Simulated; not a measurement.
# Pd2Tl4ReO6Sr2Zn, PBE: a self-consistent calculation at fixed positions

Program: an electronic-structure code (development build), plane waves with its own PAW datasets. The cell is a stack of two films. It was generated, and needn't be a real material.

## Input

Lengths are in Å, energies in eV and positions fractional. Keys for the starting density, mixing and convergence are left out.

```yaml
crystal:
  lattice:
    - [5.329471, -0.115469, 0.036184]
    - [1.942902, 4.923382, -0.00935]
    - [0.063275, -0.044271, 9.638442]
  atoms:
    - { symbol: Pd, position: [0.000398, 0.058103, 0.346641] }
    - { symbol: Pd, position: [0.1921, 0.289032, 0.10914] }
    - { symbol: Tl, position: [0.0553, 0.799607, 0.073596] }
    - { symbol: Tl, position: [0.639492, 0.418413, 0.163869] }
    - { symbol: Tl, position: [0.104075, 0.543643, 0.398059] }
    - { symbol: Tl, position: [0.515548, 0.94813, 0.321638] }
    - { symbol: Re, position: [0.67238, 0.941972, 0.567204] }
    - { symbol: O, position: [0.180207, 0.928084, 0.901622] }
    - { symbol: O, position: [0.840239, 0.612795, 0.669814] }
    - { symbol: O, position: [0.233526, 0.416124, 0.89564] }
    - { symbol: O, position: [0.653988, 0.469482, 0.927555] }
    - { symbol: O, position: [0.812851, 0.107801, 0.69271] }
    - { symbol: O, position: [0.334182, 0.090951, 0.662888] }
    - { symbol: Sr, position: [0.319767, 0.61358, 0.683555] }
    - { symbol: Sr, position: [0.663429, 0.931267, 0.898492] }
    - { symbol: Zn, position: [0.000217, 0.263264, 0.785427] }
kpoints:
  mp_grid: { grid: [4, 4, 2], shift: [0.5, 0.0, 0.5] }
magnetization:
  spin_polarized: false
scf:
  occupations: { method: fermi_dirac }
  lower_state_search: "off"
hamiltonian:
  pseudopotentials: { kind: paw }
  xc: pbe
basis:
  ecutwfc: 420
```

## Result

- Free energy: -84397.2081 eV per cell, -5274.8255 eV per atom (its zero depends on the PAW datasets)
- Energy extrapolated to zero smearing: -84397.0595 eV per cell
- Valence electrons: 171
- k-points at the start of the run: 16
- Spin: not polarised

Electrons near each atom are the smooth valence density's integral over a sphere (radii in Å: Pd 1.40, Tl 1.40, Re 1.40, O 0.95, Sr 1.40, Zn 1.40). The spheres may overlap, only waves up to 11 Å⁻¹ are summed, and the values aren't ionic charges.

| Atom | Electrons |
|---|---|
| Pd 1 | 17.39 |
| Pd 2 | 17.35 |
| Tl 3 | 11.64 |
| Tl 4 | 11.39 |
| Tl 5 | 11.38 |
| Tl 6 | 11.57 |
| Re 7 | 14.30 |
| O 8 | 5.69 |
| O 9 | 5.68 |
| O 10 | 5.57 |
| O 11 | 5.52 |
| O 12 | 5.87 |
| O 13 | 5.68 |
| Sr 14 | 8.14 |
| Sr 15 | 8.23 |
| Zn 16 | 12.28 |

Long-wave Fourier components of the smooth valence density, as its integral over the cell times exp(-iG·r), in electrons:

| h k l | d, Å | Re | Im |
|---|---|---|---|
| 0 0 1 | 9.637 | 5.81 | -3.10 |
| 1 0 0 | 4.999 | 21.7 | -6.10 |
| 0 1 0 | 4.964 | 15.3 | -12.2 |
| 0 0 2 | 4.819 | -11.4 | -0.63 |
| 1 0 1 | 4.466 | -6.12 | -17.8 |
| 0 1 -1 | 4.429 | -14.5 | -9.43 |
| 1 0 -1 | 4.410 | 11.4 | -8.25 |
| 0 1 1 | 4.397 | -21.1 | -12.8 |
| 1 1 0 | 4.359 | -9.93 | 2.00 |
| 1 1 1 | 3.980 | 8.61 | -10.8 |
| 1 1 -1 | 3.963 | 4.91 | -2.39 |
| 1 0 2 | 3.497 | -1.02 | 8.73 |
| 0 1 -2 | 3.473 | 1.64 | 2.97 |
| 1 0 -2 | 3.443 | -4.70 | -13.2 |

This state isn't known to be the ground state.
